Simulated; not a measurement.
# BiClO4, r2SCAN: a self-consistent calculation at fixed positions

Program: an electronic-structure code (development build), plane waves with its own PAW datasets. The cell is a known structure type with other elements put in, at an estimated volume. It was generated, and needn't be a real material.

## Input

Lengths are in Å, energies in eV and positions fractional. Keys for the starting density, mixing and convergence are left out.

```yaml
crystal:
  lattice:
    - [0.0, 3.858778, 3.858778]
    - [3.858778, 0.0, 3.858778]
    - [3.858778, 3.858778, 0.0]
  atoms:
    - { symbol: Bi, position: [0.5, 0.5, 0.5] }
    - { symbol: Cl, position: [0.0, 0.0, 0.0] }
    - { symbol: O, position: [0.127, 0.127, 0.127] }
    - { symbol: O, position: [0.619, 0.127, 0.127] }
    - { symbol: O, position: [0.127, 0.127, 0.619] }
    - { symbol: O, position: [0.127, 0.619, 0.127] }
kpoints:
  mp_grid: { grid: [4, 4, 4], shift: [0.0, 0.0, 0.0] }
magnetization:
  spin_polarized: false
scf:
  occupations: { method: fermi_dirac }
  lower_state_search: "off"
hamiltonian:
  pseudopotentials: { kind: paw }
  xc: r2scan
basis:
  ecutwfc: 500
```

## Result

- Free energy: -15753.6205 eV per cell, -2625.6034 eV per atom (its zero depends on the PAW datasets)
- Energy extrapolated to zero smearing: -15753.5463 eV per cell
- Valence electrons: 46
- k-points at the start of the run: 8
- Spin: not polarised

Electrons near each atom are the smooth valence density's integral over a sphere (radii in Å: Bi 1.40, Cl 1.28, O 0.95). The spheres may overlap, only waves up to 11 Å⁻¹ are summed, and the values aren't ionic charges.

| Atom | Electrons |
|---|---|
| Bi 1 | 12.37 |
| Cl 2 | 7.40 |
| O 3 | 5.53 |
| O 4 | 5.53 |
| O 5 | 5.53 |
| O 6 | 5.53 |

Long-wave Fourier components of the smooth valence density, as its integral over the cell times exp(-iG·r), in electrons:

| h k l | d, Å | Re | Im |
|---|---|---|---|
| 0 0 1 | 4.456 | 1.19 | -7.73 |
| 0 1 0 | 4.456 | 1.19 | -7.73 |
| 1 0 0 | 4.456 | 1.19 | -7.73 |
| 1 1 1 | 4.456 | 1.19 | 7.73 |
| 0 1 1 | 3.859 | 13.3 | 0.00 |
| 1 0 1 | 3.859 | 13.3 | 0.00 |
| 1 1 0 | 3.859 | 13.3 | 0.00 |
| 1 2 1 | 2.729 | 9.50 | 0.00 |
| 2 1 1 | 2.729 | 9.50 | 0.00 |
| 0 1 -1 | 2.729 | 9.50 | 0.00 |
| 1 0 -1 | 2.729 | 9.50 | 0.00 |
| 1 1 2 | 2.729 | 9.50 | 0.00 |
| 1 -1 0 | 2.729 | 9.50 | 0.00 |
| 0 1 2 | 2.327 | -8.91 | -5.07 |

This state isn't known to be the ground state.
